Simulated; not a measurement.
# PbTiO3, PBE0: a self-consistent calculation at fixed positions

Program: an electronic-structure code (development build), plane waves with its own PAW datasets. The cell is strained, with displaced atoms. It was generated, and needn't be a real material.

## Input

Lengths are in Å, energies in eV and positions fractional. Keys for the starting density, mixing and convergence are left out.

```yaml
crystal:
  lattice:
    - [3.973119, -0.001206, -0.004404]
    - [-0.001269, 4.111485, -0.112258]
    - [-0.004266, -0.103301, 3.970644]
  atoms:
    - { symbol: Pb, position: [0.994102, 0.001903, 0.998913] }
    - { symbol: Ti, position: [0.493252, 0.501903, 0.503611], spin: 1.0 }
    - { symbol: O, position: [0.503007, 0.495543, 0.001452] }
    - { symbol: O, position: [0.499404, 0.997149, 0.507965] }
    - { symbol: O, position: [0.003962, 0.495769, 0.497123] }
kpoints:
  mp_grid: { grid: [3, 3, 3], shift: [0, 0, 0] }
magnetization:
  spin_polarized: true
scf:
  occupations: { method: gaussian, width: 0.1284 }
hamiltonian:
  pseudopotentials: { kind: paw }
  xc: pbe0
basis:
  ecutwfc: 420
```

## Result

The hybrid ran on the mesh above. Its free energy and density were then corrected to a 5×5×5 mesh, by adding the change that a PBE run showed between the two meshes.

- Free energy: -16112.0050 eV per cell, -3222.4010 eV per atom (its zero depends on the PAW datasets)
- Valence electrons: 44
- k-points at the start of the run: 14
- Spin: collinear, with every site's spin moment under 0.01 μB

Electrons near each atom are the smooth valence density's integral over a sphere (radii in Å: Pb 1.40, Ti 1.40, O 0.95). The spheres may overlap, only waves up to 11 Å⁻¹ are summed, and the values aren't ionic charges.

| Atom | Electrons |
|---|---|
| Pb 1 | 11.71 |
| Ti 2 | 11.50 |
| O 3 | 5.71 |
| O 4 | 5.68 |
| O 5 | 5.72 |

Long-wave Fourier components of the smooth valence density, as the integral over the cell of the density times exp(-iG·r), in electrons:

| h k l | d, Å | Re | Im |
|---|---|---|---|
| 0 1 0 | 4.107 | -4.32 | -0.20 |
| 1 0 0 | 3.973 | -4.31 | -0.08 |
| 0 0 1 | 3.966 | -4.30 | 0.37 |
| 0 1 -1 | 2.932 | 9.71 | -0.49 |
| 1 -1 0 | 2.857 | 9.44 | 0.81 |
| 1 1 0 | 2.855 | 9.44 | 0.33 |
| 1 0 -1 | 2.810 | 9.27 | 1.12 |
| 1 0 1 | 2.804 | 9.25 | 0.39 |
| 0 1 1 | 2.780 | 9.20 | -0.02 |
| 1 1 -1 | 2.361 | 11.1 | 0.07 |
| 1 -1 1 | 2.358 | 11.0 | -0.45 |
| 1 -1 -1 | 2.280 | 10.6 | -0.47 |
| 1 1 1 | 2.276 | 10.5 | 0.09 |
| 0 2 0 | 2.054 | 18.9 | 0.24 |

This state isn't known to be the ground state. A hybrid can settle in a wrong state on a partly filled d or f shell, so these values are doubtful.
